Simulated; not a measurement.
# Fe2Hf4S8, a composed functional: a self-consistent calculation at fixed positions

Program: an electronic-structure code (development build), plane waves with its own PAW datasets. The cell is a known structure type with other elements put in, at an estimated volume. It was generated, and needn't be a real material.

## Input

Lengths are in Å, energies in eV and positions fractional. Keys for the starting density, mixing and convergence are left out.

```yaml
crystal:
  lattice:
    - [0.0, 5.072554, 5.072554]
    - [5.072554, 0.0, 5.072554]
    - [5.072554, 5.072554, 0.0]
  atoms:
    - { symbol: Fe, position: [0.125, 0.125, 0.125] }
    - { symbol: Fe, position: [0.875, 0.875, 0.875] }
    - { symbol: Hf, position: [0.5, 0.5, 0.5] }
    - { symbol: Hf, position: [0.0, 0.5, 0.5] }
    - { symbol: Hf, position: [0.5, 0.5, 0.0] }
    - { symbol: Hf, position: [0.5, 0.0, 0.5] }
    - { symbol: S, position: [0.2633, 0.2633, 0.2633] }
    - { symbol: S, position: [0.2899, 0.7367, 0.7367] }
    - { symbol: S, position: [0.2633, 0.2633, 0.7101] }
    - { symbol: S, position: [0.7367, 0.2899, 0.7367] }
    - { symbol: S, position: [0.7101, 0.2633, 0.2633] }
    - { symbol: S, position: [0.7367, 0.7367, 0.7367] }
    - { symbol: S, position: [0.2633, 0.7101, 0.2633] }
    - { symbol: S, position: [0.7367, 0.7367, 0.2899] }
kpoints:
  mp_grid: { grid: [3, 3, 3], shift: [0.0, 0.0, 0.0] }
magnetization:
  spin_polarized: false
scf:
  occupations: { method: fermi_dirac }
  lower_state_search: "off"
hamiltonian:
  pseudopotentials: { kind: paw }
  xc: { exchange: { rpbe: 0.53, rpw86: 0.47 }, correlation: vwn5 }
basis:
  ecutwfc: 420
```

## Result

- Free energy: -79860.1093 eV per cell, -5704.2935 eV per atom (its zero depends on the PAW datasets)
- Energy extrapolated to zero smearing: -79859.8194 eV per cell
- Valence electrons: 184
- k-points at the start of the run: 4
- Spin: not polarised

Electrons near each atom are the smooth valence density's integral over a sphere (radii in Å: Fe 1.40, Hf 1.40, S 1.32). The spheres may overlap, only waves up to 11 Å⁻¹ are summed, and the values aren't ionic charges.

| Atom | Electrons |
|---|---|
| Fe 1 | 15.40 |
| Fe 2 | 15.40 |
| Hf 3 | 24.45 |
| Hf 4 | 24.45 |
| Hf 5 | 24.45 |
| Hf 6 | 24.45 |
| S 7 | 5.80 |
| S 8 | 5.80 |
| S 9 | 5.80 |
| S 10 | 5.80 |
| S 11 | 5.80 |
| S 12 | 5.80 |
| S 13 | 5.80 |
| S 14 | 5.80 |

Long-wave Fourier components of the smooth valence density, as its integral over the cell times exp(-iG·r), in electrons:

| h k l | d, Å | Re | Im |
|---|---|---|---|
| 0 0 1 | 5.857 | -30.2 | 0.00 |
| 0 1 0 | 5.857 | -30.2 | 0.00 |
| 1 0 0 | 5.857 | -30.2 | 0.00 |
| 1 1 1 | 5.857 | 30.2 | 0.00 |
| 0 1 -1 | 3.587 | 25.9 | 0.00 |
| 1 0 -1 | 3.587 | 25.9 | 0.00 |
| 1 1 2 | 3.587 | -25.9 | 0.00 |
| 1 2 1 | 3.587 | -25.9 | 0.00 |
| 1 -1 0 | 3.587 | 25.9 | 0.00 |
| 2 1 1 | 3.587 | -25.9 | 0.00 |
| 0 1 2 | 3.059 | -50.7 | 0.00 |
| 0 2 1 | 3.059 | -50.7 | 0.00 |
| 1 0 2 | 3.059 | -50.7 | 0.00 |
| 1 1 -1 | 3.059 | 50.7 | 0.00 |

This state isn't known to be the ground state.
